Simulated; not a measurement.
# Mn2S2, r2SCAN: a self-consistent calculation at fixed positions

Program: an electronic-structure code (development build), plane waves with its own PAW datasets. The cell is a known structure type with other elements put in, at an estimated volume. It was generated, and needn't be a real material.

## Input

Lengths are in Å, energies in eV and positions fractional. Keys for the starting density, mixing and convergence are left out.

```yaml
crystal:
  lattice:
    - [5.34747523, 2.67373762, 2.67373762]
    - [2.67373762, 5.34747523, 2.67373762]
    - [2.67373762, 2.67373762, 5.34747523]
  atoms:
    - { symbol: Mn, position: [0.0, 0.0, 0.0], spin: 5.0 }
    - { symbol: Mn, position: [0.5, 0.5, 0.5], spin: -5.0 }
    - { symbol: S, position: [0.25, 0.25, 0.25] }
    - { symbol: S, position: [0.75, 0.75, 0.75] }
kpoints:
  mp_grid: { grid: [6, 6, 6], shift: [0.5, 0.5, 0.5] }
magnetization:
  spin_polarized: true
scf:
  occupations: { method: fermi_dirac }
hamiltonian:
  pseudopotentials: { kind: paw }
  xc: r2scan
basis:
  ecutwfc: 500
```

## Result

- Free energy: -9623.7565 eV per cell, -2405.9391 eV per atom (its zero depends on the PAW datasets)
- Energy extrapolated to zero smearing: -9623.7565 eV per cell
- Valence electrons: 42
- k-points at the start of the run: 28
- Spin: collinear
- Total spin moment of the cell: about 0.0 μB

Electrons near each atom are the smooth valence density's integral over a sphere (radii in Å: Mn 1.40, S 1.32). The spheres may overlap, only waves up to 11 Å⁻¹ are summed, and the values aren't ionic charges. The spin moments are the program's own, from other spheres that don't overlap.

| Atom | Electrons | Spin moment, μB |
|---|---|---|
| Mn 1 | 13.77 | 4.42 |
| Mn 2 | 13.77 | -4.42 |
| S 3 | 5.40 | 0.00 |
| S 4 | 5.40 | 0.00 |

Long-wave Fourier components of the smooth valence density, as its integral over the cell times exp(-iG·r), in electrons:

| h k l | d, Å | Re | Im |
|---|---|---|---|
| 2 2 2 | 3.087 | 15.3 | 0.00 |
| 0 1 1 | 3.087 | 15.3 | 0.00 |
| 1 1 0 | 3.087 | 15.3 | 0.00 |
| 1 0 1 | 3.087 | 15.3 | 0.00 |
| 1 2 1 | 2.674 | 23.4 | 0.00 |
| 1 1 2 | 2.674 | 23.4 | 0.00 |
| 2 1 1 | 2.674 | 23.4 | 0.00 |
| 2 3 3 | 1.891 | 15.5 | 0.00 |
| 3 3 2 | 1.891 | 15.5 | 0.00 |
| 3 2 3 | 1.891 | 15.5 | 0.00 |
| 0 1 -1 | 1.891 | 15.5 | 0.00 |
| 1 -1 0 | 1.891 | 15.5 | 0.00 |
| 1 0 -1 | 1.891 | 15.5 | 0.00 |
| 3 4 3 | 1.612 | 11.7 | 0.00 |

This state isn't known to be the ground state.
